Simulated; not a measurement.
# F, a composed functional: a self-consistent calculation at fixed positions

Program: an electronic-structure code (development build), plane waves with its own PAW datasets. The system is an isolated atom, molecule or cluster in a periodic box.

## Input

Lengths are in Å, energies in eV and positions fractional. Keys for the starting density, mixing and convergence are left out.

```yaml
crystal:
  lattice:
    - [11.725938, 0.0, 0.0]
    - [0.0, 9.352495, 0.0]
    - [0.0, 0.0, 8.331045]
  atoms:
    - { symbol: F, position: [0.525831, 0.116741, 0.765921] }
kpoints:
  mp_grid: { grid: [1, 1, 1], shift: [0.0, 0.0, 0.0] }
magnetization:
  spin_polarized: false
scf:
  occupations: { method: cold, width: 0.0802 }
  lower_state_search: "off"
hamiltonian:
  pseudopotentials: { kind: paw }
  xc: { exchange: r2scan, correlation: pbe }
basis:
  ecutwfc: 500
```

## Result

- Free energy: -804.5020 eV per cell, -804.5020 eV per atom (its zero depends on the PAW datasets)
- Energy extrapolated to zero smearing: -804.4951 eV per cell
- Valence electrons: 7
- k-points at the start of the run: 1
- Spin: not polarised

Electrons near each atom are the smooth valence density's integral over a sphere (radii in Å: F 0.96). The spheres may overlap, only waves up to 11 Å⁻¹ are summed, and the values aren't ionic charges.

| Atom | Electrons |
|---|---|
| F 1 | 6.28 |

Long-wave Fourier components of the smooth valence density, as its integral over the cell times exp(-iG·r), in electrons:

| h k l | d, Å | Re | Im |
|---|---|---|---|
| 1 0 0 | 11.726 | -6.77 | 1.11 |
| 0 1 0 | 9.352 | 5.04 | -4.54 |
| 0 0 1 | 8.331 | 0.67 | 6.70 |
| 1 1 0 | 7.312 | -4.16 | 5.20 |
| 1 -1 0 | 7.312 | -5.60 | -3.60 |
| 1 0 1 | 6.792 | -1.71 | -6.37 |
| 1 0 -1 | 6.792 | 0.41 | 6.59 |
| 0 1 1 | 6.221 | 4.84 | 4.39 |
| 0 1 -1 | 6.221 | -3.87 | -5.26 |
| 2 0 0 | 5.863 | 6.14 | -2.07 |
| 1 1 1 | 5.495 | -5.38 | -3.48 |
| 1 1 -1 | 5.495 | 4.58 | 4.48 |
| 1 -1 1 | 5.495 | 2.91 | -5.71 |
| 1 -1 -1 | 5.495 | -3.98 | 5.02 |

This state isn't known to be the ground state.
